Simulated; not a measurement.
# Yb2Br4, PBE: a self-consistent calculation at fixed positions

Program: an electronic-structure code (development build), plane waves with its own PAW datasets. The cell is a known structure type with other elements put in, then strained and with its atoms displaced. It was generated, and needn't be a real material.

## Input

Lengths are in Å, energies in eV and positions fractional. Keys for the starting density, mixing and convergence are left out.

```yaml
crystal:
  lattice:
    - [4.191294, 0.015942, 0.037429]
    - [0.015942, 3.96171, -0.028502]
    - [0.105778, -0.080549, 11.579454]
  atoms:
    - { symbol: Yb, position: [0.281339, 0.709299, 0.248893] }
    - { symbol: Yb, position: [0.74458, 0.226518, 0.748616] }
    - { symbol: Br, position: [0.243841, 0.256702, 0.388601] }
    - { symbol: Br, position: [0.263813, 0.209491, 0.896328] }
    - { symbol: Br, position: [0.73783, 0.748489, 0.625495] }
    - { symbol: Br, position: [0.730846, 0.724451, 0.109686] }
kpoints:
  mp_grid: { grid: [4, 5, 2], shift: [0.5, 0.0, 0.5] }
magnetization:
  spin_polarized: false
scf:
  occupations: { method: fermi_dirac }
  lower_state_search: "off"
hamiltonian:
  pseudopotentials: { kind: paw }
  xc: pbe
basis:
  ecutwfc: 420
```

## Result

- Free energy: -38731.1108 eV per cell, -6455.1851 eV per atom (its zero depends on the PAW datasets)
- Energy extrapolated to zero smearing: -38731.1077 eV per cell
- Valence electrons: 76
- k-points at the start of the run: 20
- Spin: not polarised

Electrons near each atom are the smooth valence density's integral over a sphere (radii in Å: Yb 1.40, Br 1.40). The spheres may overlap, only waves up to 11 Å⁻¹ are summed, and the values aren't ionic charges.

| Atom | Electrons |
|---|---|
| Yb 1 | 22.38 |
| Yb 2 | 22.43 |
| Br 3 | 6.26 |
| Br 4 | 6.17 |
| Br 5 | 6.36 |
| Br 6 | 6.22 |

Long-wave Fourier components of the smooth valence density, as the integral over the cell of the density times exp(-iG·r), in electrons:

| h k l | d, Å | Re | Im |
|---|---|---|---|
| 0 0 1 | 11.577 | 0.63 | 0.24 |
| 0 0 2 | 5.789 | -38.8 | -0.81 |
| 1 0 0 | 4.191 | -5.58 | 0.35 |
| 1 0 1 | 3.964 | -38.5 | 2.67 |
| 0 1 0 | 3.961 | -1.83 | -0.31 |
| 1 0 -1 | 3.918 | 37.0 | -2.96 |
| 0 0 3 | 3.859 | 1.62 | -0.49 |
| 0 1 -1 | 3.764 | -35.2 | -8.05 |
| 0 1 1 | 3.732 | 35.9 | 9.01 |
| 1 0 2 | 3.424 | 18.3 | -0.64 |
| 1 0 -2 | 3.366 | -10.0 | -1.83 |
| 0 1 -2 | 3.291 | -11.3 | -1.69 |
| 0 1 2 | 3.248 | 14.9 | 0.75 |
| 0 0 4 | 2.894 | 22.3 | 2.35 |

This state isn't known to be the ground state.
